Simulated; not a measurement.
# P3Ag3Ca2, a composed functional: a self-consistent calculation at fixed positions

Program: an electronic-structure code (development build), plane waves with its own PAW datasets. The cell is a crystal's, with a point defect. It was generated, and needn't be a real material.

## Input

Lengths are in Å, energies in eV and positions fractional. Keys for the starting density, mixing and convergence are left out.

```yaml
crystal:
  lattice:
    - [7.102215, -0.001701, 0.000822]
    - [-3.552581, 6.154898, 0.0008]
    - [0.000487, 0.000828, 4.209548]
  atoms:
    - { symbol: P, position: [0.323826, 0.653144, 0.999861] }
    - { symbol: P, position: [0.657378, 0.32899, 0.994215] }
    - { symbol: Ag, position: [0.252509, 0.996062, 0.016697] }
    - { symbol: Ag, position: [0.754596, 0.751025, 0.008017] }
    - { symbol: Ag, position: [0.994456, 0.245736, 0.992123] }
    - { symbol: Ca, position: [0.585777, 0.993274, 0.492774] }
    - { symbol: Ca, position: [0.412445, 0.411277, 0.497285] }
    - { symbol: P, position: [0.013468, 0.006696, 0.4936] }
kpoints:
  mp_grid: { grid: [3, 3, 4], shift: [0.0, 0.0, 0.0] }
magnetization:
  spin_polarized: false
scf:
  occupations: { method: fermi_dirac }
  lower_state_search: "off"
hamiltonian:
  pseudopotentials: { kind: paw }
  xc: { exchange: { slater: 0.37, b88: 0.63 }, correlation: lda }
basis:
  ecutwfc: 420
```

## Result

- Free energy: -28665.7936 eV per cell, -3583.2242 eV per atom (its zero depends on the PAW datasets)
- Energy extrapolated to zero smearing: -28665.7071 eV per cell
- Valence electrons: 92
- k-points at the start of the run: 19
- Spin: not polarised

Electrons near each atom are the smooth valence density's integral over a sphere (radii in Å: P 1.39, Ag 1.40, Ca 1.40). The spheres may overlap, only waves up to 11 Å⁻¹ are summed, and the values aren't ionic charges.

| Atom | Electrons |
|---|---|
| P 1 | 4.33 |
| P 2 | 4.35 |
| Ag 3 | 18.06 |
| Ag 4 | 18.02 |
| Ag 5 | 18.03 |
| Ca 6 | 8.46 |
| Ca 7 | 8.50 |
| P 8 | 4.37 |

Long-wave Fourier components of the smooth valence density, as its integral over the cell times exp(-iG·r), in electrons:

| h k l | d, Å | Re | Im |
|---|---|---|---|
| 0 1 0 | 6.154 | 18.6 | -4.03 |
| 1 -1 0 | 6.153 | 17.7 | 3.95 |
| 1 0 0 | 6.150 | 2.97 | -0.07 |
| 0 0 1 | 4.210 | 34.4 | -2.08 |
| 1 -2 0 | 3.553 | -18.3 | -20.9 |
| 1 1 0 | 3.552 | -8.47 | -18.5 |
| 2 -1 0 | 3.551 | -9.24 | 19.8 |
| 0 1 1 | 3.475 | 10.0 | 1.58 |
| 1 0 1 | 3.474 | 19.1 | 1.57 |
| 1 -1 1 | 3.474 | 5.65 | -4.16 |
| 1 -1 -1 | 3.474 | 9.51 | -2.86 |
| 0 1 -1 | 3.474 | 7.10 | 5.13 |
| 1 0 -1 | 3.473 | 20.7 | -0.20 |
| 0 2 0 | 3.077 | -4.57 | 5.30 |

This state isn't known to be the ground state.
